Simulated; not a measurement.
# As4Er2Ni8, revPBE: a self-consistent calculation at fixed positions

Program: an electronic-structure code (development build), plane waves with its own PAW datasets. The cell is strained, with displaced atoms. It was generated, and needn't be a real material.

## Input

Lengths are in Å, energies in eV and positions fractional. Keys for the starting density, mixing and convergence are left out.

```yaml
crystal:
  lattice:
    - [7.172474, 0.062873, 0.062419]
    - [0.062873, 7.078674, 0.067535]
    - [0.0325, 0.035164, 3.7065]
  atoms:
    - { symbol: As, position: [0.194133, 0.760224, 0.99393] }
    - { symbol: As, position: [0.727615, 0.761565, 0.483847] }
    - { symbol: As, position: [0.77688, 0.213238, 0.965898] }
    - { symbol: As, position: [0.29786, 0.339577, 0.4599] }
    - { symbol: Er, position: [0.001285, 0.971407, 0.501979] }
    - { symbol: Er, position: [0.51931, 0.503609, 0.975845] }
    - { symbol: Ni, position: [0.33665, 0.109965, 0.974913] }
    - { symbol: Ni, position: [0.413349, 0.849068, 0.566202] }
    - { symbol: Ni, position: [0.660568, 0.916736, 0.991754] }
    - { symbol: Ni, position: [0.579378, 0.168517, 0.515634] }
    - { symbol: Ni, position: [0.810286, 0.42716, 0.438268] }
    - { symbol: Ni, position: [0.915288, 0.663794, 0.022987] }
    - { symbol: Ni, position: [0.133602, 0.587372, 0.456306] }
    - { symbol: Ni, position: [0.099, 0.341788, 0.02347] }
kpoints:
  mp_grid: { grid: [3, 3, 5], shift: [0.5, 0.0, 0.5] }
magnetization:
  spin_polarized: false
scf:
  occupations: { method: fermi_dirac }
  lower_state_search: "off"
hamiltonian:
  pseudopotentials: { kind: paw }
  xc: revpbe
basis:
  ecutwfc: 420
```

## Result

- Free energy: -90380.4988 eV per cell, -6455.7499 eV per atom (its zero depends on the PAW datasets)
- Energy extrapolated to zero smearing: -90379.8752 eV per cell
- Valence electrons: 248
- k-points at the start of the run: 23
- Spin: not polarised

Electrons near each atom are the smooth valence density's integral over a sphere (radii in Å: As 1.40, Er 1.40, Ni 1.38). The spheres may overlap, only waves up to 11 Å⁻¹ are summed, and the values aren't ionic charges.

| Atom | Electrons |
|---|---|
| As 1 | 14.88 |
| As 2 | 14.93 |
| As 3 | 14.63 |
| As 4 | 14.88 |
| Er 5 | 20.30 |
| Er 6 | 20.28 |
| Ni 7 | 17.77 |
| Ni 8 | 17.87 |
| Ni 9 | 18.29 |
| Ni 10 | 18.08 |
| Ni 11 | 17.94 |
| Ni 12 | 18.34 |
| Ni 13 | 18.51 |
| Ni 14 | 18.02 |

Long-wave Fourier components of the smooth valence density, as its integral over the cell times exp(-iG·r), in electrons:

| h k l | d, Å | Re | Im |
|---|---|---|---|
| 1 0 0 | 7.171 | -0.04 | 4.44 |
| 0 1 0 | 7.077 | -4.35 | 4.80 |
| 1 1 0 | 5.081 | -21.3 | 17.7 |
| 1 -1 0 | 4.994 | -15.6 | -7.78 |
| 0 0 1 | 3.706 | 2.47 | -1.87 |
| 2 0 0 | 3.585 | -5.88 | -9.57 |
| 0 2 0 | 3.538 | -5.01 | 11.8 |
| 1 0 1 | 3.315 | -0.40 | -18.0 |
| 0 1 1 | 3.308 | -7.65 | 11.6 |
| 1 0 -1 | 3.269 | -4.22 | 14.8 |
| 0 1 -1 | 3.258 | -3.11 | -21.4 |
| 2 1 0 | 3.221 | 4.89 | 12.3 |
| 1 2 0 | 3.195 | -2.86 | 0.02 |
| 2 -1 0 | 3.176 | 1.24 | -2.80 |

This state isn't known to be the ground state.
